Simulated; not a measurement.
# Ru4Si4Ce2, PBE: a self-consistent calculation at fixed positions

Program: an electronic-structure code (development build), plane waves with its own PAW datasets. The cell is strained, with displaced atoms. It was generated, and needn't be a real material.

## Input

Lengths are in Å, energies in eV and positions fractional. Keys for the starting density, mixing and convergence are left out.

```yaml
crystal:
  lattice:
    - [-2.186497, 2.128331, 4.948925]
    - [4.238338, 0.010893, -0.062193]
    - [2.208282, 6.275846, -4.892977]
  atoms:
    - { symbol: Ru, position: [0.142568, 0.232615, 0.638169] }
    - { symbol: Ru, position: [0.612819, 0.236543, 0.130026] }
    - { symbol: Ru, position: [0.386358, 0.746284, 0.875706] }
    - { symbol: Ru, position: [0.900507, 0.785076, 0.373997] }
    - { symbol: Si, position: [0.059398, 0.379581, 0.325673] }
    - { symbol: Si, position: [0.552402, 0.351421, 0.826982] }
    - { symbol: Si, position: [0.440607, 0.674942, 0.173675] }
    - { symbol: Si, position: [0.959581, 0.610744, 0.693941] }
    - { symbol: Ce, position: [0.972169, 0.024425, 0.989018] }
    - { symbol: Ce, position: [0.483241, 0.99759, 0.492687] }
kpoints:
  mp_grid: { grid: [4, 5, 3], shift: [0.5, 0.0, 0.5] }
magnetization:
  spin_polarized: false
scf:
  occupations: { method: fermi_dirac }
  lower_state_search: "off"
hamiltonian:
  pseudopotentials: { kind: paw }
  xc: pbe
basis:
  ecutwfc: 420
```

## Result

- Free energy: -39217.0519 eV per cell, -3921.7052 eV per atom (its zero depends on the PAW datasets)
- Energy extrapolated to zero smearing: -39216.8509 eV per cell
- Valence electrons: 104
- k-points at the start of the run: 30
- Spin: not polarised

Electrons near each atom are the smooth valence density's integral over a sphere (radii in Å: Ru 1.40, Si 1.40, Ce 1.40). The spheres may overlap, only waves up to 11 Å⁻¹ are summed, and the values aren't ionic charges.

| Atom | Electrons |
|---|---|
| Ru 1 | 15.43 |
| Ru 2 | 15.48 |
| Ru 3 | 15.52 |
| Ru 4 | 15.36 |
| Si 5 | 3.89 |
| Si 6 | 4.03 |
| Si 7 | 3.99 |
| Si 8 | 3.80 |
| Ce 9 | 9.33 |
| Ce 10 | 9.30 |

Long-wave Fourier components of the smooth valence density, as its integral over the cell times exp(-iG·r), in electrons:

| h k l | d, Å | Re | Im |
|---|---|---|---|
| 0 0 1 | 7.687 | 1.08 | 0.78 |
| 1 0 0 | 5.193 | -1.08 | -2.53 |
| 1 0 -1 | 4.902 | -37.3 | 3.35 |
| 1 -1 -1 | 3.932 | 6.88 | 1.81 |
| 1 0 1 | 3.881 | 6.49 | 2.81 |
| 0 1 0 | 3.848 | 12.7 | -1.02 |
| 0 0 2 | 3.843 | 5.49 | 2.03 |
| 1 -1 0 | 3.729 | 1.37 | 1.05 |
| 0 1 1 | 3.709 | -1.11 | -2.97 |
| 1 0 -2 | 3.535 | -0.41 | -1.36 |
| 1 -1 -2 | 3.309 | 1.87 | 0.63 |
| 0 1 -1 | 3.224 | -2.49 | 0.90 |
| 0 1 2 | 2.992 | -25.2 | 2.21 |
| 1 -1 1 | 2.975 | -25.3 | 5.84 |

This state isn't known to be the ground state.
